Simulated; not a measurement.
# Be4C2Hf, PBE: a self-consistent calculation at fixed positions

Program: an electronic-structure code (development build), plane waves with its own PAW datasets. The cell is a stack of two films. It was generated, and needn't be a real material.

## Input

Lengths are in Å, energies in eV and positions fractional. Keys for the starting density, mixing and convergence are left out.

```yaml
crystal:
  lattice:
    - [3.084321, 0.016535, 0.0069]
    - [1.55648, 2.761376, 0.019485]
    - [0.018878, 0.050655, 8.391856]
  atoms:
    - { symbol: Be, position: [0.743231, 0.790962, 0.032939] }
    - { symbol: Be, position: [0.090852, 0.119881, 0.325285] }
    - { symbol: Be, position: [0.416397, 0.448941, 0.179107] }
    - { symbol: Be, position: [0.765511, 0.797908, 0.466494] }
    - { symbol: C, position: [0.767499, 0.768559, 0.25422] }
    - { symbol: C, position: [0.105991, 0.114358, 0.537618] }
    - { symbol: Hf, position: [0.333969, 0.414861, 0.780618] }
kpoints:
  mp_grid: { grid: [7, 6, 2], shift: [0.0, 0.0, 0.0] }
magnetization:
  spin_polarized: false
scf:
  occupations: { method: fermi_dirac }
  lower_state_search: "off"
hamiltonian:
  pseudopotentials: { kind: paw }
  xc: pbe
basis:
  ecutwfc: 420
```

## Result

- Free energy: -16593.4114 eV per cell, -2370.4873 eV per atom (its zero depends on the PAW datasets)
- Energy extrapolated to zero smearing: -16593.3649 eV per cell
- Valence electrons: 42
- k-points at the start of the run: 44
- Spin: not polarised

Electrons near each atom are the smooth valence density's integral over a sphere (radii in Å: Be 1.31, C 1.06, Hf 1.40). The spheres may overlap, only waves up to 11 Å⁻¹ are summed, and the values aren't ionic charges.

| Atom | Electrons |
|---|---|
| Be 1 | 2.15 |
| Be 2 | 3.13 |
| Be 3 | 2.69 |
| Be 4 | 2.94 |
| C 5 | 4.10 |
| C 6 | 3.76 |
| Hf 7 | 23.89 |

Long-wave Fourier components of the smooth valence density, as its integral over the cell times exp(-iG·r), in electrons:

| h k l | d, Å | Re | Im |
|---|---|---|---|
| 0 0 1 | 8.391 | 0.88 | 17.3 |
| 0 0 2 | 4.196 | -18.7 | 6.62 |
| 0 0 3 | 2.797 | -10.6 | -10.5 |
| 0 1 0 | 2.753 | -12.0 | -7.09 |
| 1 1 0 | 2.703 | -2.33 | 14.7 |
| 1 0 0 | 2.679 | -6.13 | -12.6 |
| 0 1 1 | 2.625 | 5.60 | -13.3 |
| 0 1 -1 | 2.607 | -14.4 | 12.9 |
| 1 1 1 | 2.580 | -14.6 | 6.84 |
| 1 1 -1 | 2.566 | 14.0 | 3.32 |
| 1 0 -1 | 2.553 | -18.4 | 6.10 |
| 1 0 1 | 2.550 | 11.8 | -8.88 |
| 0 1 2 | 2.314 | 14.4 | -0.23 |
| 0 1 -2 | 2.289 | 10.1 | 9.13 |

This state isn't known to be the ground state.
